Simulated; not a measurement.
# Rh4Sm2Ge4, a composed functional: a self-consistent calculation at fixed positions

Program: an electronic-structure code (development build), plane waves with its own PAW datasets. The cell is strained, with displaced atoms. It was generated, and needn't be a real material.

## Input

Lengths are in Å, energies in eV and positions fractional. Keys for the starting density, mixing and convergence are left out.

```yaml
crystal:
  lattice:
    - [-2.132459, 2.032098, 5.069114]
    - [4.031949, -0.047405, -0.074279]
    - [-0.09481, 8.159496, -0.050402]
  atoms:
    - { symbol: Rh, position: [0.476454, 0.221581, 0.613722] }
    - { symbol: Rh, position: [0.492356, 0.219194, 0.138422] }
    - { symbol: Rh, position: [0.456485, 0.691055, 0.86681] }
    - { symbol: Rh, position: [0.528459, 0.791926, 0.36603] }
    - { symbol: Sm, position: [0.036469, 0.067398, 0.015] }
    - { symbol: Sm, position: [0.983774, 0.980646, 0.505022] }
    - { symbol: Ge, position: [0.759543, 0.387852, 0.292989] }
    - { symbol: Ge, position: [0.748306, 0.38781, 0.820279] }
    - { symbol: Ge, position: [0.223311, 0.597159, 0.202571] }
    - { symbol: Ge, position: [0.271029, 0.635844, 0.681487] }
kpoints:
  mp_grid: { grid: [4, 5, 3], shift: [0.5, 0.0, 0.5] }
magnetization:
  spin_polarized: false
scf:
  occupations: { method: fermi_dirac }
  lower_state_search: "off"
hamiltonian:
  pseudopotentials: { kind: paw }
  xc: { exchange: { rpbe: 0.55, rpw86: 0.45 }, correlation: pbe }
basis:
  ecutwfc: 420
```

## Result

- Free energy: -59507.2767 eV per cell, -5950.7277 eV per atom (its zero depends on the PAW datasets)
- Energy extrapolated to zero smearing: -59506.5737 eV per cell
- Valence electrons: 156
- k-points at the start of the run: 30
- Spin: not polarised

Electrons near each atom are the smooth valence density's integral over a sphere (radii in Å: Rh 1.40, Sm 1.40, Ge 1.40). The spheres may overlap, only waves up to 11 Å⁻¹ are summed, and the values aren't ionic charges.

| Atom | Electrons |
|---|---|
| Rh 1 | 16.73 |
| Rh 2 | 16.64 |
| Rh 3 | 16.78 |
| Rh 4 | 16.72 |
| Sm 5 | 13.89 |
| Sm 6 | 13.79 |
| Ge 7 | 13.91 |
| Ge 8 | 13.26 |
| Ge 9 | 13.59 |
| Ge 10 | 14.11 |

Long-wave Fourier components of the smooth valence density, as its integral over the cell times exp(-iG·r), in electrons:

| h k l | d, Å | Re | Im |
|---|---|---|---|
| 0 0 1 | 7.597 | -1.25 | -4.07 |
| 1 0 1 | 5.155 | 7.92 | -6.88 |
| 1 0 0 | 5.042 | -30.7 | -5.44 |
| 0 0 2 | 3.798 | -14.5 | -2.90 |
| 1 -1 0 | 3.790 | -10.5 | 1.61 |
| 1 0 2 | 3.764 | -7.36 | -3.60 |
| 0 1 0 | 3.695 | -9.21 | -3.57 |
| 1 0 -1 | 3.635 | -2.73 | -0.32 |
| 1 -1 1 | 3.606 | -0.81 | 4.98 |
| 0 1 1 | 3.501 | -10.2 | -10.9 |
| 1 -1 -1 | 3.211 | 1.12 | -2.66 |
| 0 1 -1 | 3.169 | -3.47 | -2.58 |
| 1 -1 2 | 2.901 | 13.2 | 0.01 |
| 0 1 2 | 2.833 | 12.8 | -11.0 |

This state isn't known to be the ground state.
